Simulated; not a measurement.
# Mg10Rh2Sn4, PBE: a self-consistent calculation at fixed positions

Program: an electronic-structure code (development build), plane waves with its own PAW datasets. The cell is a known structure type with other elements put in, then strained and with its atoms displaced. It was generated, and needn't be a real material.

## Input

Lengths are in Å, energies in eV and positions fractional. Keys for the starting density, mixing and convergence are left out.

```yaml
crystal:
  lattice:
    - [-0.012219, -0.010745, 5.465218]
    - [5.373075, -5.399639, 2.731155]
    - [5.328107, 5.342451, -2.755267]
  atoms:
    - { symbol: Mg, position: [0.206728, 0.859079, 0.278739] }
    - { symbol: Mg, position: [0.074106, 0.723326, 0.853487] }
    - { symbol: Mg, position: [0.799013, 0.136192, 0.73559] }
    - { symbol: Mg, position: [0.923062, 0.273341, 0.141147] }
    - { symbol: Mg, position: [0.263134, 0.285199, 0.852825] }
    - { symbol: Mg, position: [0.430547, 0.856535, 0.715023] }
    - { symbol: Mg, position: [0.722056, 0.718611, 0.142127] }
    - { symbol: Mg, position: [0.557981, 0.148546, 0.276994] }
    - { symbol: Mg, position: [0.743523, 0.494613, 0.502514] }
    - { symbol: Mg, position: [0.230496, 0.506937, 0.481636] }
    - { symbol: Rh, position: [0.286959, 0.982111, 0.005348] }
    - { symbol: Rh, position: [0.751612, 0.996478, 0.993192] }
    - { symbol: Sn, position: [0.649294, 0.496236, 0.818581] }
    - { symbol: Sn, position: [0.158339, 0.175614, 0.504804] }
    - { symbol: Sn, position: [0.355027, 0.479699, 0.173005] }
    - { symbol: Sn, position: [0.845659, 0.812973, 0.510297] }
kpoints:
  mp_grid: { grid: [4, 3, 3], shift: [0.0, 0.0, 0.0] }
magnetization:
  spin_polarized: false
scf:
  occupations: { method: fermi_dirac }
  lower_state_search: "off"
hamiltonian:
  pseudopotentials: { kind: paw }
  xc: pbe
basis:
  ecutwfc: 420
```

## Result

- Free energy: -56142.5596 eV per cell, -3508.9100 eV per atom (its zero depends on the PAW datasets)
- Energy extrapolated to zero smearing: -56142.4228 eV per cell
- Valence electrons: 190
- k-points at the start of the run: 19
- Spin: not polarised

Electrons near each atom are the smooth valence density's integral over a sphere (radii in Å: Mg 1.40, Rh 1.40, Sn 1.40). The spheres may overlap, only waves up to 11 Å⁻¹ are summed, and the values aren't ionic charges.

| Atom | Electrons |
|---|---|
| Mg 1 | 8.98 |
| Mg 2 | 9.05 |
| Mg 3 | 9.05 |
| Mg 4 | 9.00 |
| Mg 5 | 9.01 |
| Mg 6 | 9.03 |
| Mg 7 | 9.03 |
| Mg 8 | 9.04 |
| Mg 9 | 9.16 |
| Mg 10 | 9.16 |
| Rh 11 | 16.35 |
| Rh 12 | 16.35 |
| Sn 13 | 12.41 |
| Sn 14 | 12.41 |
| Sn 15 | 12.45 |
| Sn 16 | 12.44 |

Long-wave Fourier components of the smooth valence density, as its integral over the cell times exp(-iG·r), in electrons:

| h k l | d, Å | Re | Im |
|---|---|---|---|
| 0 1 0 | 7.618 | 14.8 | 0.70 |
| 0 0 1 | 7.537 | 15.8 | 1.12 |
| 0 1 -1 | 5.365 | 21.2 | -1.32 |
| 0 1 1 | 5.350 | 17.6 | 1.00 |
| 1 1 -1 | 4.878 | -1.08 | 0.68 |
| 1 0 -1 | 4.876 | -3.02 | -0.65 |
| 1 0 0 | 4.862 | -1.33 | -0.16 |
| 1 1 0 | 4.858 | -0.48 | 0.01 |
| 0 2 0 | 3.809 | 11.4 | 5.40 |
| 0 0 2 | 3.768 | 11.3 | -0.33 |
| 1 2 -1 | 3.616 | 16.5 | 2.99 |
| 1 -1 -1 | 3.614 | -10.1 | 2.65 |
| 1 -1 0 | 3.611 | 10.3 | -0.89 |
| 1 1 -2 | 3.606 | -11.5 | -3.24 |

This state isn't known to be the ground state.
